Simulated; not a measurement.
# O4Tl2Pd2, PBE: a self-consistent calculation at fixed positions

Program: an electronic-structure code (development build), plane waves with its own PAW datasets. The cell is a known structure type with other elements put in, then strained and with its atoms displaced. It was generated, and needn't be a real material.

## Input

Lengths are in Å, energies in eV and positions fractional. Keys for the starting density, mixing and convergence are left out.

```yaml
crystal:
  lattice:
    - [-0.033058, 4.756579, -0.01507]
    - [5.110242, -2.414337, -0.005483]
    - [2.869344, -0.003002, -5.360504]
  atoms:
    - { symbol: O, position: [0.530881, 0.072417, 0.72986] }
    - { symbol: O, position: [0.467047, 0.935065, 0.287152] }
    - { symbol: Tl, position: [0.151009, 0.337807, 0.37776] }
    - { symbol: Tl, position: [0.855778, 0.658426, 0.63179] }
    - { symbol: Pd, position: [0.25088, 0.987332, 0.009646] }
    - { symbol: Pd, position: [0.770683, 0.991579, 0.002729] }
    - { symbol: O, position: [0.184293, 0.363727, 0.897431] }
    - { symbol: O, position: [0.816251, 0.627449, 0.086143] }
kpoints:
  mp_grid: { grid: [4, 4, 4], shift: [0.0, 0.5, 0.0] }
magnetization:
  spin_polarized: false
scf:
  occupations: { method: fermi_dirac, width: 0.1028 }
  lower_state_search: "off"
hamiltonian:
  pseudopotentials: { kind: paw }
  xc: pbe
basis:
  ecutwfc: 420
```

## Result

- Free energy: -39092.6699 eV per cell, -4886.5837 eV per atom (its zero depends on the PAW datasets)
- Energy extrapolated to zero smearing: -39092.5122 eV per cell
- Valence electrons: 86
- k-points at the start of the run: 32
- Spin: not polarised

Electrons near each atom are the smooth valence density's integral over a sphere (radii in Å: O 0.95, Tl 1.40, Pd 1.40). The spheres may overlap, only waves up to 11 Å⁻¹ are summed, and the values aren't ionic charges.

| Atom | Electrons |
|---|---|
| O 1 | 5.57 |
| O 2 | 5.52 |
| Tl 3 | 11.16 |
| Tl 4 | 11.16 |
| Pd 5 | 17.96 |
| Pd 6 | 17.85 |
| O 7 | 5.50 |
| O 8 | 5.52 |

Long-wave Fourier components of the smooth valence density, as its integral over the cell times exp(-iG·r), in electrons:

| h k l | d, Å | Re | Im |
|---|---|---|---|
| 0 0 1 | 5.353 | 23.4 | -0.20 |
| 0 1 1 | 4.708 | 25.9 | 0.54 |
| 0 1 0 | 4.484 | 21.1 | 1.38 |
| 1 -1 0 | 4.229 | 1.95 | -0.80 |
| 1 0 0 | 4.175 | 6.62 | -0.41 |
| 1 -1 -1 | 3.738 | -5.60 | -0.85 |
| 1 0 1 | 3.727 | -7.26 | 1.17 |
| 1 -1 1 | 3.014 | 8.36 | -0.56 |
| 0 1 2 | 3.011 | 29.9 | 0.83 |
| 1 0 -1 | 2.981 | 5.72 | 0.24 |
| 0 1 -1 | 2.838 | 21.4 | 2.88 |
| 1 -2 -1 | 2.773 | -0.19 | 0.16 |
| 1 1 1 | 2.738 | -2.44 | -0.71 |
| 0 0 2 | 2.676 | 16.0 | -0.50 |

This state isn't known to be the ground state.
